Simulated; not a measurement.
# I2Bi2Cd2Se4, a composed functional: a self-consistent calculation at fixed positions

Program: an electronic-structure code (development build), plane waves with its own PAW datasets. The cell is a crystal's, with a point defect. It was generated, and needn't be a real material.

## Input

Lengths are in Å, energies in eV and positions fractional. Keys for the starting density, mixing and convergence are left out.

```yaml
crystal:
  lattice:
    - [0.043577, 4.231303, -0.011297]
    - [6.987568, -2.044656, 0.078747]
    - [0.051587, 0.029093, -10.225691]
  atoms:
    - { symbol: I, position: [0.276976, 0.542857, 0.312428] }
    - { symbol: Bi, position: [0.704927, 0.421704, 0.685383] }
    - { symbol: Cd, position: [0.001234, 0.990549, 0.495583] }
    - { symbol: Cd, position: [0.019743, 0.028353, 0.987826] }
    - { symbol: Bi, position: [0.356626, 0.730155, 0.929732] }
    - { symbol: I, position: [0.632517, 0.278625, 0.065873] }
    - { symbol: Se, position: [0.963085, 0.839499, 0.258535] }
    - { symbol: Se, position: [0.078011, 0.159936, 0.739248] }
    - { symbol: Se, position: [0.338014, 0.721664, 0.552921] }
    - { symbol: Se, position: [0.581022, 0.278841, 0.436899] }
kpoints:
  mp_grid: { grid: [5, 3, 2], shift: [0.5, 0.5, 0.0] }
magnetization:
  spin_polarized: false
scf:
  occupations: { method: fermi_dirac, width: 0.042 }
  lower_state_search: "off"
hamiltonian:
  pseudopotentials: { kind: paw }
  xc:
    exchange: { pbe: { weight: 1.0, kappa: 0.593, mu: 0.2694 } }
    correlation: { pbe: { weight: 1.0, beta: 0.0875 } }
basis:
  ecutwfc: 420
```

## Result

- Free energy: -78480.1959 eV per cell, -7848.0196 eV per atom (its zero depends on the PAW datasets)
- Energy extrapolated to zero smearing: -78480.1792 eV per cell
- Valence electrons: 168
- k-points at the start of the run: 16
- Spin: not polarised

Electrons near each atom are the smooth valence density's integral over a sphere (radii in Å: I 1.40, Bi 1.40, Cd 1.40, Se 1.40). The spheres may overlap, only waves up to 11 Å⁻¹ are summed, and the values aren't ionic charges.

| Atom | Electrons |
|---|---|
| I 1 | 14.92 |
| Bi 2 | 12.65 |
| Cd 3 | 18.66 |
| Cd 4 | 18.72 |
| Bi 5 | 12.69 |
| I 6 | 15.08 |
| Se 7 | 14.83 |
| Se 8 | 14.97 |
| Se 9 | 14.85 |
| Se 10 | 14.89 |

Long-wave Fourier components of the smooth valence density, as its integral over the cell times exp(-iG·r), in electrons:

| h k l | d, Å | Re | Im |
|---|---|---|---|
| 0 0 1 | 10.226 | -14.9 | -2.52 |
| 0 1 0 | 7.008 | 16.5 | -6.23 |
| 0 1 -1 | 5.796 | -2.83 | -9.96 |
| 0 1 1 | 5.766 | 21.5 | -1.21 |
| 0 0 2 | 5.113 | 26.2 | 4.58 |
| 0 1 -2 | 4.141 | 35.0 | -3.32 |
| 0 1 2 | 4.120 | 18.3 | -0.23 |
| 1 0 0 | 4.073 | 17.6 | -11.0 |
| 1 -1 0 | 4.027 | 20.0 | -6.69 |
| 1 0 1 | 3.789 | 5.59 | 6.69 |
| 1 0 -1 | 3.779 | 1.39 | 3.21 |
| 1 -1 1 | 3.756 | -9.73 | 2.15 |
| 1 -1 -1 | 3.738 | 8.83 | 1.05 |
| 0 2 0 | 3.504 | -8.79 | 0.22 |

This state isn't known to be the ground state.
